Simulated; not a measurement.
# O8Ta2In2, PBE: a self-consistent calculation at fixed positions

Program: an electronic-structure code (development build), plane waves with its own PAW datasets. The cell is a slab in vacuum. It was generated, and needn't be a real material.

## Input

Lengths are in Å, energies in eV and positions fractional. Keys for the starting density, mixing and convergence are left out.

```yaml
crystal:
  lattice:
    - [4.971313, 0.0, 0.0]
    - [-0.224553, -5.874576, 0.0]
    - [0.0, 0.0, 16.688111]
  atoms:
    - { symbol: O, position: [0.550686, 0.127033, 0.239556] }
    - { symbol: O, position: [0.870804, 0.127794, 0.106957] }
    - { symbol: O, position: [0.379161, 0.878637, 0.106302] }
    - { symbol: O, position: [0.028779, 0.86997, 0.238734] }
    - { symbol: O, position: [0.012211, 0.405623, 0.254986] }
    - { symbol: O, position: [0.408294, 0.405706, 0.09177] }
    - { symbol: O, position: [0.912743, 0.605202, 0.090131] }
    - { symbol: O, position: [0.502876, 0.596752, 0.255857] }
    - { symbol: Ta, position: [0.241034, 0.682765, 0.029578] }
    - { symbol: Ta, position: [0.739749, 0.329858, 0.035186] }
    - { symbol: In, position: [0.185941, 0.173456, 0.175156] }
    - { symbol: In, position: [0.697988, 0.823503, 0.173596] }
kpoints:
  mp_grid: { grid: [4, 3, 1], shift: [0.0, 0.0, 0.0] }
magnetization:
  spin_polarized: false
scf:
  occupations: { method: fermi_dirac }
  lower_state_search: "off"
hamiltonian:
  pseudopotentials: { kind: paw }
  xc: pbe
basis:
  ecutwfc: 420
```

## Result

- Free energy: -35582.8873 eV per cell, -2965.2406 eV per atom (its zero depends on the PAW datasets)
- Energy extrapolated to zero smearing: -35582.6612 eV per cell
- Valence electrons: 100
- k-points at the start of the run: 7
- Spin: not polarised

Electrons near each atom are the smooth valence density's integral over a sphere (radii in Å: O 0.95, Ta 1.40, In 1.40). The spheres may overlap, only waves up to 11 Å⁻¹ are summed, and the values aren't ionic charges.

| Atom | Electrons |
|---|---|
| O 1 | 5.39 |
| O 2 | 5.84 |
| O 3 | 5.80 |
| O 4 | 5.47 |
| O 5 | 5.24 |
| O 6 | 5.69 |
| O 7 | 5.73 |
| O 8 | 5.24 |
| Ta 9 | 11.47 |
| Ta 10 | 11.57 |
| In 11 | 11.81 |
| In 12 | 11.92 |

Long-wave Fourier components of the smooth valence density, as its integral over the cell times exp(-iG·r), in electrons:

| h k l | d, Å | Re | Im |
|---|---|---|---|
| 0 0 1 | 16.688 | 55.7 | -65.4 |
| 0 0 2 | 8.344 | -8.34 | -50.7 |
| 0 1 0 | 5.875 | -2.14 | 0.75 |
| 0 0 3 | 5.563 | -11.8 | -7.69 |
| 0 1 1 | 5.541 | -5.12 | -4.63 |
| 0 1 -1 | 5.541 | -5.09 | 6.02 |
| 1 0 0 | 4.968 | 0.72 | 0.76 |
| 0 1 2 | 4.803 | -13.7 | -4.55 |
| 0 1 -2 | 4.803 | -13.5 | 5.87 |
| 1 0 1 | 4.761 | 1.19 | -0.43 |
| 1 0 -1 | 4.761 | -0.71 | 0.93 |
| 1 0 2 | 4.269 | 0.40 | -1.05 |
| 1 0 -2 | 4.269 | -1.61 | -0.19 |
| 0 0 4 | 4.172 | 9.59 | -5.92 |

This state isn't known to be the ground state.
